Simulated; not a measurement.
# Al2Ni2, a composed functional: a self-consistent calculation at fixed positions

Program: an electronic-structure code (development build), plane waves with its own PAW datasets. The cell is a crystal's, with a point defect. It was generated, and needn't be a real material.

## Input

Lengths are in Å, energies in eV and positions fractional. Keys for the starting density, mixing and convergence are left out.

```yaml
crystal:
  lattice:
    - [5.913274, -0.130937, -0.111189]
    - [-0.065469, 2.94743, -0.002632]
    - [-0.055595, -0.002632, 2.823642]
  atoms:
    - { symbol: Al, position: [0.011843, 0.99889, 0.979158] }
    - { symbol: Ni, position: [0.520589, 0.995368, 0.0037], spin: 2.0 }
    - { symbol: Ni, position: [0.239709, 0.444646, 0.44702], spin: 2.0 }
    - { symbol: Al, position: [0.757479, 0.487046, 0.488869] }
kpoints:
  mp_grid: { grid: [3, 6, 6], shift: [0.5, 0.5, 0.0] }
magnetization:
  spin_polarized: true
scf:
  occupations: { method: fermi_dirac }
hamiltonian:
  pseudopotentials: { kind: paw }
  xc: { exchange: slater, correlation: lda }
basis:
  ecutwfc: 420
```

## Result

- Free energy: -12573.2196 eV per cell, -3143.3049 eV per atom (its zero depends on the PAW datasets)
- Energy extrapolated to zero smearing: -12573.1757 eV per cell
- Valence electrons: 42
- k-points at the start of the run: 54
- Spin: collinear, with every site's spin moment under 0.01 μB

Electrons near each atom are the smooth valence density's integral over a sphere (radii in Å: Al 1.40, Ni 1.38). The spheres may overlap, only waves up to 11 Å⁻¹ are summed, and the values aren't ionic charges.

| Atom | Electrons |
|---|---|
| Al 1 | 2.71 |
| Ni 2 | 17.78 |
| Ni 3 | 17.85 |
| Al 4 | 2.64 |

Long-wave Fourier components of the smooth valence density, as its integral over the cell times exp(-iG·r), in electrons:

| h k l | d, Å | Re | Im |
|---|---|---|---|
| 1 0 0 | 5.906 | -13.3 | -12.6 |
| 2 0 0 | 2.953 | -0.34 | -5.35 |
| 0 1 0 | 2.945 | 0.82 | -4.31 |
| 0 0 1 | 2.822 | 0.73 | -4.64 |
| 1 -1 0 | 2.684 | -8.84 | 14.1 |
| 1 1 0 | 2.590 | -17.4 | 12.6 |
| 1 0 -1 | 2.585 | -8.99 | 13.2 |
| 1 0 1 | 2.509 | -16.9 | 13.1 |
| 2 -1 0 | 2.133 | 21.2 | -5.49 |
| 2 0 -1 | 2.081 | 20.9 | -4.66 |
| 0 1 -1 | 2.041 | 21.0 | 0.73 |
| 2 1 0 | 2.041 | 19.5 | 2.47 |
| 0 1 1 | 2.034 | 18.6 | 6.69 |
| 2 0 1 | 2.002 | 19.1 | 1.75 |

This state isn't known to be the ground state.
